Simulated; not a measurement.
# Y2Rh2, ωPBEh: a self-consistent calculation at fixed positions

Program: an electronic-structure code (development build), plane waves with its own PAW datasets. The cell is strained, with displaced atoms. It was generated, and needn't be a real material.

## Input

Lengths are in Å, energies in eV and positions fractional. Keys for the starting density, mixing and convergence are left out.

```yaml
crystal:
  lattice:
    - [6.830858, -0.153733, -0.066797]
    - [-0.076867, 3.347302, 0.009465]
    - [-0.033399, 0.009465, 3.354058]
  atoms:
    - { symbol: "Y", position: [0.268454, 0.484764, 0.505386] }
    - { symbol: "Y", position: [0.749079, 0.520293, 0.500666] }
    - { symbol: Rh, position: [0.007632, 0.032687, 0.002178] }
    - { symbol: Rh, position: [0.503045, 0.998428, 0.010474] }
kpoints:
  mp_grid: { grid: [2, 3, 3], shift: [0, 0, 0] }
magnetization:
  spin_polarized: false
scf:
  occupations: { method: fermi_dirac }
hamiltonian:
  pseudopotentials: { kind: paw }
  xc: wpbeh
basis:
  ecutwfc: 420
```

## Result

The hybrid ran on the mesh above. Its free energy and density were then corrected to a 3×5×5 mesh, by adding the change that a PBE run showed between the two meshes.

- Free energy: -20508.8608 eV per cell, -5127.2152 eV per atom (its zero depends on the PAW datasets)
- Valence electrons: 56
- k-points at the start of the run: 10
- Spin: not polarised

Electrons near each atom are the smooth valence density's integral over a sphere (radii in Å: Y 1.40, Rh 1.40). The spheres may overlap, only waves up to 11 Å⁻¹ are summed, and the values aren't ionic charges.

| Atom | Electrons |
|---|---|
| Y 1 | 9.04 |
| Y 2 | 9.01 |
| Rh 3 | 16.29 |
| Rh 4 | 16.40 |

Long-wave Fourier components of the smooth valence density, as its integral over the cell times exp(-iG·r), in electrons:

| h k l | d, Å | Re | Im |
|---|---|---|---|
| 1 0 0 | 6.824 | -1.14 | -0.39 |
| 2 0 0 | 3.412 | 11.9 | -0.28 |
| 0 0 1 | 3.353 | 11.7 | -0.71 |
| 0 1 0 | 3.345 | 11.5 | -2.10 |
| 1 -1 0 | 3.059 | 1.70 | 1.98 |
| 1 0 -1 | 3.033 | 0.49 | -0.90 |
| 1 0 1 | 2.987 | 0.80 | 0.20 |
| 1 1 0 | 2.951 | -0.86 | -2.53 |
| 2 -1 0 | 2.445 | 25.1 | -0.20 |
| 2 0 -1 | 2.416 | 25.0 | -1.18 |
| 0 1 1 | 2.374 | 24.3 | -2.58 |
| 2 0 1 | 2.369 | 24.2 | -2.76 |
| 0 1 -1 | 2.362 | 24.1 | -0.94 |
| 2 1 0 | 2.336 | 23.5 | -3.62 |

This state isn't known to be the ground state.
